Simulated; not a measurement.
# La4Ga4Sn4, r2SCAN: a self-consistent calculation at fixed positions

Program: an electronic-structure code (development build), plane waves with its own PAW datasets. The cell is a known structure type with other elements put in, then strained and with its atoms displaced. It was generated, and needn't be a real material.

## Input

Lengths are in Å, energies in eV and positions fractional. Keys for the starting density, mixing and convergence are left out.

```yaml
crystal:
  lattice:
    - [4.523846, -0.000809, -0.008637]
    - [-2.262623, 3.929291, 0.009951]
    - [-0.035395, 0.026653, 18.511636]
  atoms:
    - { symbol: La, position: [0.040196, 0.071939, 0.251791] }
    - { symbol: La, position: [0.996737, 0.986013, 0.748829] }
    - { symbol: Ga, position: [0.299773, 0.645136, 0.157852] }
    - { symbol: Ga, position: [0.660299, 0.326644, 0.642792] }
    - { symbol: Ga, position: [0.342511, 0.674692, 0.350555] }
    - { symbol: Ga, position: [0.63912, 0.322249, 0.861087] }
    - { symbol: Sn, position: [0.365421, 0.649788, 0.617259] }
    - { symbol: Sn, position: [0.686705, 0.335812, 0.113289] }
    - { symbol: Sn, position: [0.282203, 0.60811, 0.878154] }
    - { symbol: Sn, position: [0.668675, 0.331349, 0.385907] }
    - { symbol: La, position: [0.967635, 0.957294, 0.986948] }
    - { symbol: La, position: [0.983911, 0.983385, 0.496421] }
kpoints:
  mp_grid: { grid: [5, 5, 1], shift: [0.5, 0.5, 0.0] }
magnetization:
  spin_polarized: false
scf:
  occupations: { method: fermi_dirac }
  lower_state_search: "off"
hamiltonian:
  pseudopotentials: { kind: paw }
  xc: r2scan
basis:
  ecutwfc: 500
```

## Result

- Free energy: -64382.4456 eV per cell, -5365.2038 eV per atom (its zero depends on the PAW datasets)
- Energy extrapolated to zero smearing: -64382.3578 eV per cell
- Valence electrons: 152
- k-points at the start of the run: 13
- Spin: not polarised

Electrons near each atom are the smooth valence density's integral over a sphere (radii in Å: La 1.40, Ga 1.40, Sn 1.40). The spheres may overlap, only waves up to 11 Å⁻¹ are summed, and the values aren't ionic charges.

| Atom | Electrons |
|---|---|
| La 1 | 8.20 |
| La 2 | 8.15 |
| Ga 3 | 12.09 |
| Ga 4 | 12.13 |
| Ga 5 | 12.09 |
| Ga 6 | 12.16 |
| Sn 7 | 12.41 |
| Sn 8 | 12.33 |
| Sn 9 | 12.46 |
| Sn 10 | 12.42 |
| La 11 | 8.13 |
| La 12 | 8.14 |

Long-wave Fourier components of the smooth valence density, as its integral over the cell times exp(-iG·r), in electrons:

| h k l | d, Å | Re | Im |
|---|---|---|---|
| 0 0 1 | 18.512 | -0.77 | 0.15 |
| 0 0 2 | 9.256 | -8.30 | 2.76 |
| 0 0 3 | 6.170 | -0.50 | 5.19 |
| 0 0 4 | 4.628 | -51.8 | 4.01 |
| 0 1 0 | 3.929 | -22.0 | -3.98 |
| 1 -1 0 | 3.921 | -15.5 | 1.57 |
| 1 0 0 | 3.920 | -15.9 | -0.73 |
| 0 1 1 | 3.845 | 2.20 | -1.65 |
| 0 1 -1 | 3.841 | -6.84 | -1.70 |
| 1 -1 -1 | 3.840 | -8.83 | -6.73 |
| 1 0 -1 | 3.836 | 11.1 | 0.62 |
| 1 0 1 | 3.833 | -1.66 | -2.90 |
| 1 -1 1 | 3.832 | 4.80 | 2.73 |
| 0 0 5 | 3.702 | 1.19 | -0.88 |

This state isn't known to be the ground state.
